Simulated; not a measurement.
# Os2LuSi2, PBE +U: a self-consistent calculation at fixed positions

Program: an electronic-structure code (development build), plane waves with its own PAW datasets. The cell is strained, with displaced atoms. It was generated, and needn't be a real material.

## Input

Lengths are in Å, energies in eV and positions fractional. Keys for the starting density, mixing and convergence are left out.

```yaml
crystal:
  lattice:
    - [-0.026117, 4.108116, 0.04435]
    - [4.195717, -0.026117, -0.037188]
    - [2.128009, 1.989469, -4.974605]
  atoms:
    - { symbol: Os, position: [0.741574, 0.267767, 0.492361] }
    - { symbol: Os, position: [0.281109, 0.744, 0.478704] }
    - { symbol: Lu, position: [0.012868, 0.002795, 0.999887] }
    - { symbol: Si, position: [0.401136, 0.41178, 0.229985] }
    - { symbol: Si, position: [0.640148, 0.645578, 0.727114] }
kpoints:
  mp_grid: { grid: [5, 5, 4], shift: [0.5, 0.0, 0.0] }
magnetization:
  spin_polarized: false
scf:
  occupations: { method: cold, width: 0.0103 }
  lower_state_search: "off"
hamiltonian:
  pseudopotentials: { kind: paw }
  xc: pbe
  hubbard:
    projectors: all-electron-ortho-atomic
    sites: [{ species: Os, l: d, u_eff: 2.82 }]
basis:
  ecutwfc: 420
```

## Result

- Free energy: -38770.4521 eV per cell, -7754.0904 eV per atom (its zero depends on the PAW datasets)
- Energy extrapolated to zero smearing: -38770.4520 eV per cell
- Valence electrons: 65
- k-points at the start of the run: 51
- Spin: not polarised

Electrons near each atom are the smooth valence density's integral over a sphere (radii in Å: Os 1.40, Lu 1.40, Si 1.40). The spheres may overlap, only waves up to 11 Å⁻¹ are summed, and the values aren't ionic charges.

| Atom | Electrons |
|---|---|
| Os 1 | 15.16 |
| Os 2 | 15.18 |
| Lu 3 | 22.75 |
| Si 4 | 4.02 |
| Si 5 | 4.04 |

Eigenvalues of the Hubbard occupation matrices (for one spin):

- Os 1 5d: 0.63 0.73 0.74 0.77 0.81
- Os 2 5d: 0.63 0.73 0.74 0.77 0.81

Long-wave Fourier components of the smooth valence density, as its integral over the cell times exp(-iG·r), in electrons:

| h k l | d, Å | Re | Im |
|---|---|---|---|
| 0 0 1 | 4.977 | -4.61 | -2.35 |
| 0 1 1 | 3.890 | 19.7 | -0.07 |
| 0 1 0 | 3.842 | 15.0 | 0.22 |
| 1 0 0 | 3.825 | 13.8 | -1.02 |
| 1 0 1 | 3.769 | 18.6 | -1.52 |
| 1 -1 0 | 2.953 | 1.38 | -0.35 |
| 1 1 1 | 2.917 | 0.95 | -1.72 |
| 0 1 2 | 2.624 | 14.3 | -0.54 |
| 1 0 -1 | 2.608 | 19.1 | -1.94 |
| 0 1 -1 | 2.581 | 16.9 | -0.62 |
| 1 -1 -1 | 2.571 | 30.1 | -2.86 |
| 1 0 2 | 2.555 | 15.7 | -1.17 |
| 1 1 0 | 2.520 | 30.0 | -3.12 |
| 1 1 2 | 2.513 | 29.7 | -0.35 |

This state isn't known to be the ground state.
